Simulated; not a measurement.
# Er2Cs2Se6Zn2, r2SCAN +U: a self-consistent calculation at fixed positions

Program: an electronic-structure code (development build), plane waves with its own PAW datasets. The cell is strained, with displaced atoms. It was generated, and needn't be a real material.

## Input

Lengths are in Å, energies in eV and positions fractional. Keys for the starting density, mixing and convergence are left out.

```yaml
crystal:
  lattice:
    - [4.009763, -0.004077, -0.009428]
    - [2.012713, -7.726926, -0.004178]
    - [0.024866, 0.000736, -10.545935]
  atoms:
    - { symbol: Er, position: [0.016081, 0.992764, 0.997215] }
    - { symbol: Er, position: [0.936687, 0.065542, 0.515362] }
    - { symbol: Cs, position: [0.737231, 0.514067, 0.749488] }
    - { symbol: Cs, position: [0.242165, 0.494669, 0.233558] }
    - { symbol: Se, position: [0.402703, 0.24437, 0.949447] }
    - { symbol: Se, position: [0.614439, 0.754175, 0.481682] }
    - { symbol: Se, position: [0.662945, 0.787194, 0.071936] }
    - { symbol: Se, position: [0.331234, 0.238516, 0.588636] }
    - { symbol: Se, position: [0.025122, 0.896567, 0.718957] }
    - { symbol: Se, position: [0.896079, 0.116734, 0.260535] }
    - { symbol: Zn, position: [0.446326, 0.068403, 0.745983] }
    - { symbol: Zn, position: [0.532891, 0.916464, 0.2438] }
kpoints:
  mp_grid: { grid: [5, 3, 2], shift: [0.5, 0.0, 0.0] }
magnetization:
  spin_polarized: false
scf:
  occupations: { method: fermi_dirac }
hamiltonian:
  pseudopotentials: { kind: paw }
  xc: r2scan
  hubbard:
    projectors: all-electron-ortho-atomic
    sites: [{ species: Er, l: f, u_eff: 4.88 }]
basis:
  ecutwfc: 500
```

## Result

- Free energy: -75096.8518 eV per cell, -6258.0710 eV per atom (its zero depends on the PAW datasets)
- Energy extrapolated to zero smearing: -75096.7263 eV per cell
- Valence electrons: 182
- k-points at the start of the run: 16
- Spin: not polarised

Electrons near each atom are the smooth valence density's integral over a sphere (radii in Å: Er 1.40, Cs 1.40, Se 1.40, Zn 1.40). The spheres may overlap, only waves up to 11 Å⁻¹ are summed, and the values aren't ionic charges.

| Atom | Electrons |
|---|---|
| Er 1 | 20.06 |
| Er 2 | 20.30 |
| Cs 3 | 6.71 |
| Cs 4 | 6.70 |
| Se 5 | 15.10 |
| Se 6 | 14.88 |
| Se 7 | 15.49 |
| Se 8 | 15.56 |
| Se 9 | 15.27 |
| Se 10 | 15.19 |
| Zn 11 | 11.75 |
| Zn 12 | 11.57 |

Eigenvalues of the Hubbard occupation matrices (for one spin):

- Er 1 4f: 0.01 0.81 1.00 1.00 1.00 1.00 1.00
- Er 2 4f: 0.01 0.78 0.99 1.00 1.00 1.00 1.00

Long-wave Fourier components of the smooth valence density, as its integral over the cell times exp(-iG·r), in electrons:

| h k l | d, Å | Re | Im |
|---|---|---|---|
| 0 0 1 | 10.546 | -2.85 | 6.67 |
| 0 1 0 | 7.725 | 72.5 | -7.22 |
| 0 1 -1 | 6.232 | -11.2 | 2.35 |
| 0 1 1 | 6.231 | 12.0 | 6.86 |
| 0 0 2 | 5.273 | 17.3 | -21.1 |
| 0 1 -2 | 4.355 | 3.42 | 6.68 |
| 0 1 2 | 4.355 | 15.6 | -9.63 |
| 1 1 0 | 3.883 | -1.38 | 3.99 |
| 1 0 0 | 3.879 | 3.60 | 10.1 |
| 0 2 0 | 3.862 | 3.50 | -7.05 |
| 1 1 1 | 3.649 | -13.4 | 6.96 |
| 1 0 1 | 3.646 | 15.9 | -3.22 |
| 1 1 -1 | 3.639 | 7.69 | 10.9 |
| 1 0 -1 | 3.635 | -21.7 | -5.61 |

This state isn't known to be the ground state.
